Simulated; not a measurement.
# Fe2As2, PBE +U: a self-consistent calculation at fixed positions

Program: an electronic-structure code (development build), plane waves with its own PAW datasets. The cell is a known structure type with other elements put in, at an estimated volume. It was generated, and needn't be a real material.

## Input

Lengths are in Å, energies in eV and positions fractional. Keys for the starting density, mixing and convergence are left out.

```yaml
crystal:
  lattice:
    - [2.59460448, 2.59460448, 0.0]
    - [-2.59460448, 2.59460448, 0.0]
    - [0.0, 0.0, 5.18920895]
  atoms:
    - { symbol: Fe, position: [0.0, 0.0, 0.0], spin: 5.0 }
    - { symbol: Fe, position: [0.5, 0.5, 0.5], spin: 5.0 }
    - { symbol: As, position: [0.0, 0.0, 0.5] }
    - { symbol: As, position: [0.5, 0.5, 0.0] }
kpoints:
  mp_grid: { grid: [5, 5, 4], shift: [0.5, 0.5, 0.0] }
magnetization:
  spin_polarized: true
scf:
  occupations: { method: fermi_dirac }
hamiltonian:
  pseudopotentials: { kind: paw }
  xc: pbe
  hubbard:
    projectors: all-electron-ortho-atomic
    sites: [{ species: Fe, l: d, u_eff: 5.18 }]
basis:
  ecutwfc: 420
```

## Result

- Free energy: -18667.8581 eV per cell, -4666.9645 eV per atom (its zero depends on the PAW datasets)
- Energy extrapolated to zero smearing: -18667.8356 eV per cell
- Valence electrons: 62
- k-points at the start of the run: 51 (the crystal's symmetry wasn't imposed)
- Spin: collinear
- Total spin moment of the cell: about 6.2 μB

Electrons near each atom are the smooth valence density's integral over a sphere (radii in Å: Fe 1.40, As 1.40). The spheres may overlap, only waves up to 11 Å⁻¹ are summed, and the values aren't ionic charges. The spin moments are the program's own, from other spheres that don't overlap.

| Atom | Electrons | Spin moment, μB |
|---|---|---|
| Fe 1 | 15.28 | 3.32 |
| Fe 2 | 15.28 | 3.32 |
| As 3 | 14.17 | -0.22 |
| As 4 | 14.17 | -0.22 |

Long-wave Fourier components of the smooth valence density, as its integral over the cell times exp(-iG·r), in electrons:

| h k l | d, Å | Re | Im |
|---|---|---|---|
| 0 1 1 | 2.996 | 2.53 | 0.00 |
| 0 1 -1 | 2.996 | 2.53 | 0.00 |
| 1 0 1 | 2.996 | 2.53 | 0.00 |
| 1 0 -1 | 2.996 | 2.53 | 0.00 |
| 1 1 0 | 2.595 | 38.8 | 0.00 |
| 1 -1 0 | 2.595 | 38.8 | 0.00 |
| 0 0 2 | 2.595 | 38.6 | 0.00 |
| 1 1 1 | 2.321 | 0.14 | 0.00 |
| 1 1 -1 | 2.321 | 0.14 | 0.00 |
| 1 -1 1 | 2.321 | -0.14 | 0.00 |
| 1 -1 -1 | 2.321 | -0.14 | 0.00 |
| 0 2 0 | 1.835 | 28.4 | 0.00 |
| 2 0 0 | 1.835 | 28.4 | 0.00 |
| 1 1 2 | 1.835 | 28.4 | 0.00 |

This state isn't known to be the ground state.
